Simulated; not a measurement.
# Pr4Cu4S8, PBE: a self-consistent calculation at fixed positions

Program: an electronic-structure code (development build), plane waves with its own PAW datasets. The cell is strained, with displaced atoms. It was generated, and needn't be a real material.

## Input

Lengths are in Å, energies in eV and positions fractional. Keys for the starting density, mixing and convergence are left out.

```yaml
crystal:
  lattice:
    - [6.480421, 0.031939, 0.088311]
    - [0.035191, 7.08053, 0.005421]
    - [-0.933637, 4.2e-05, 6.805274]
  atoms:
    - { symbol: Pr, position: [0.772597, 0.041639, 0.13479] }
    - { symbol: Pr, position: [0.186882, 0.526623, 0.295601] }
    - { symbol: Pr, position: [0.195112, 0.939938, 0.778545] }
    - { symbol: Pr, position: [0.786911, 0.441278, 0.708881] }
    - { symbol: Cu, position: [0.398468, 0.074211, 0.465469] }
    - { symbol: Cu, position: [0.571418, 0.658501, 0.029764] }
    - { symbol: Cu, position: [0.559245, 0.831511, 0.531875] }
    - { symbol: Cu, position: [0.413417, 0.354898, 0.934351] }
    - { symbol: S, position: [0.44309, 0.628909, 0.678491] }
    - { symbol: S, position: [0.56547, 0.110204, 0.730509] }
    - { symbol: S, position: [0.613097, 0.395628, 0.282492] }
    - { symbol: S, position: [0.428786, 0.883224, 0.208333] }
    - { symbol: S, position: [0.096639, 0.185765, 0.505724] }
    - { symbol: S, position: [0.907065, 0.746022, 0.960662] }
    - { symbol: S, position: [0.889697, 0.769571, 0.511929] }
    - { symbol: S, position: [0.060075, 0.307861, 0.967897] }
kpoints:
  mp_grid: { grid: [3, 3, 3], shift: [0.5, 0.0, 0.5] }
magnetization:
  spin_polarized: false
scf:
  occupations: { method: fermi_dirac }
  lower_state_search: "off"
hamiltonian:
  pseudopotentials: { kind: paw }
  xc: pbe
basis:
  ecutwfc: 420
```

## Result

- Free energy: -61470.9347 eV per cell, -3841.9334 eV per atom (its zero depends on the PAW datasets)
- Energy extrapolated to zero smearing: -61469.9935 eV per cell
- Valence electrons: 176
- k-points at the start of the run: 14
- Spin: not polarised

Electrons near each atom are the smooth valence density's integral over a sphere (radii in Å: Pr 1.40, Cu 1.40, S 1.32). The spheres may overlap, only waves up to 11 Å⁻¹ are summed, and the values aren't ionic charges.

| Atom | Electrons |
|---|---|
| Pr 1 | 10.46 |
| Pr 2 | 10.36 |
| Pr 3 | 10.54 |
| Pr 4 | 10.60 |
| Cu 5 | 19.60 |
| Cu 6 | 18.71 |
| Cu 7 | 19.71 |
| Cu 8 | 18.50 |
| S 9 | 5.81 |
| S 10 | 5.72 |
| S 11 | 5.30 |
| S 12 | 5.58 |
| S 13 | 5.52 |
| S 14 | 5.50 |
| S 15 | 5.44 |
| S 16 | 5.50 |

Long-wave Fourier components of the smooth valence density, as its integral over the cell times exp(-iG·r), in electrons:

| h k l | d, Å | Re | Im |
|---|---|---|---|
| 0 1 0 | 7.080 | 4.69 | 9.02 |
| 0 0 1 | 6.817 | -0.64 | 8.81 |
| 1 0 0 | 6.432 | -51.3 | -1.86 |
| 1 0 -1 | 4.994 | 2.58 | 8.41 |
| 0 1 1 | 4.914 | -28.4 | -6.98 |
| 0 1 -1 | 4.908 | -33.7 | -4.45 |
| 1 1 0 | 4.785 | -21.1 | -14.8 |
| 1 -1 0 | 4.737 | 12.7 | 4.10 |
| 1 0 1 | 4.416 | 3.06 | 6.05 |
| 1 1 -1 | 4.094 | 18.1 | 11.0 |
| 1 -1 -1 | 4.068 | 13.8 | -0.28 |
| 1 1 1 | 3.760 | 40.9 | 19.5 |
| 1 -1 1 | 3.734 | 50.0 | 11.3 |
| 0 2 0 | 3.540 | 3.64 | 5.80 |

This state isn't known to be the ground state.
